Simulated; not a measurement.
# SnHgK2Se4, PBEsol: a self-consistent calculation at fixed positions

Program: an electronic-structure code (development build), plane waves with its own PAW datasets. The cell is a known structure type with other elements put in, at an estimated volume, with no exact symmetry. It was generated, and needn't be a real material.

## Input

Lengths are in Å, energies in eV and positions fractional. Keys for the starting density, mixing and convergence are left out.

```yaml
crystal:
  lattice:
    - [-4.15341756, 3.92578079, 3.57818758]
    - [3.99478905, -3.90497018, 3.3698718]
    - [4.27209202, 4.02364464, -3.55402857]
  atoms:
    - { symbol: Sn, position: [0.514522, 0.524811, 0.030771] }
    - { symbol: Hg, position: [0.028043, 0.0187, 0.017866] }
    - { symbol: K, position: [0.472127, 0.997505, 0.49875] }
    - { symbol: K, position: [0.010905, 0.475129, 0.493302] }
    - { symbol: Se, position: [0.539347, 0.559187, 0.649484] }
    - { symbol: Se, position: [0.439013, 0.068235, 0.005694] }
    - { symbol: Se, position: [0.933479, 0.917692, 0.327539] }
    - { symbol: Se, position: [0.109084, 0.448921, 0.99033] }
kpoints:
  mp_grid: { grid: [4, 4, 3], shift: [0.5, 0.5, 0.5] }
magnetization:
  spin_polarized: false
scf:
  occupations: { method: methfessel_paxton, width: 0.03 }
  lower_state_search: "off"
hamiltonian:
  pseudopotentials: { kind: paw }
  xc: pbesol
basis:
  ecutwfc: 420
```

## Result

- Free energy: -44351.8742 eV per cell, -5543.9843 eV per atom (its zero depends on the PAW datasets)
- Energy extrapolated to zero smearing: -44351.8742 eV per cell
- Valence electrons: 116
- k-points at the start of the run: 24
- Spin: not polarised

Electrons near each atom are the smooth valence density's integral over a sphere (radii in Å: Sn 1.40, Hg 1.40, K 1.40, Se 1.40). The spheres may overlap, only waves up to 11 Å⁻¹ are summed, and the values aren't ionic charges.

| Atom | Electrons |
|---|---|
| Sn 1 | 12.29 |
| Hg 2 | 18.60 |
| K 3 | 7.84 |
| K 4 | 7.86 |
| Se 5 | 14.92 |
| Se 6 | 14.91 |
| Se 7 | 15.09 |
| Se 8 | 15.03 |

Long-wave Fourier components of the smooth valence density, as its integral over the cell times exp(-iG·r), in electrons:

| h k l | d, Å | Re | Im |
|---|---|---|---|
| 0 0 1 | 5.812 | 27.4 | -5.22 |
| 1 -1 0 | 5.644 | 25.3 | 2.23 |
| 1 0 -1 | 5.437 | 2.88 | 2.18 |
| 1 0 0 | 5.247 | 2.52 | -8.66 |
| 0 1 -1 | 5.210 | 5.07 | 6.31 |
| 0 1 0 | 5.199 | 4.28 | 0.54 |
| 1 -1 -1 | 4.129 | 11.5 | 4.85 |
| 1 -1 1 | 3.973 | 4.59 | -3.79 |
| 1 1 -1 | 3.471 | -12.0 | 1.36 |
| 1 0 -2 | 3.323 | 1.37 | -40.1 |
| 2 -1 -1 | 3.268 | 10.2 | 31.8 |
| 0 1 -2 | 3.229 | 2.64 | -30.0 |
| 0 1 1 | 3.222 | 7.56 | -30.9 |
| 1 0 1 | 3.194 | 6.36 | -32.5 |

This state isn't known to be the ground state.
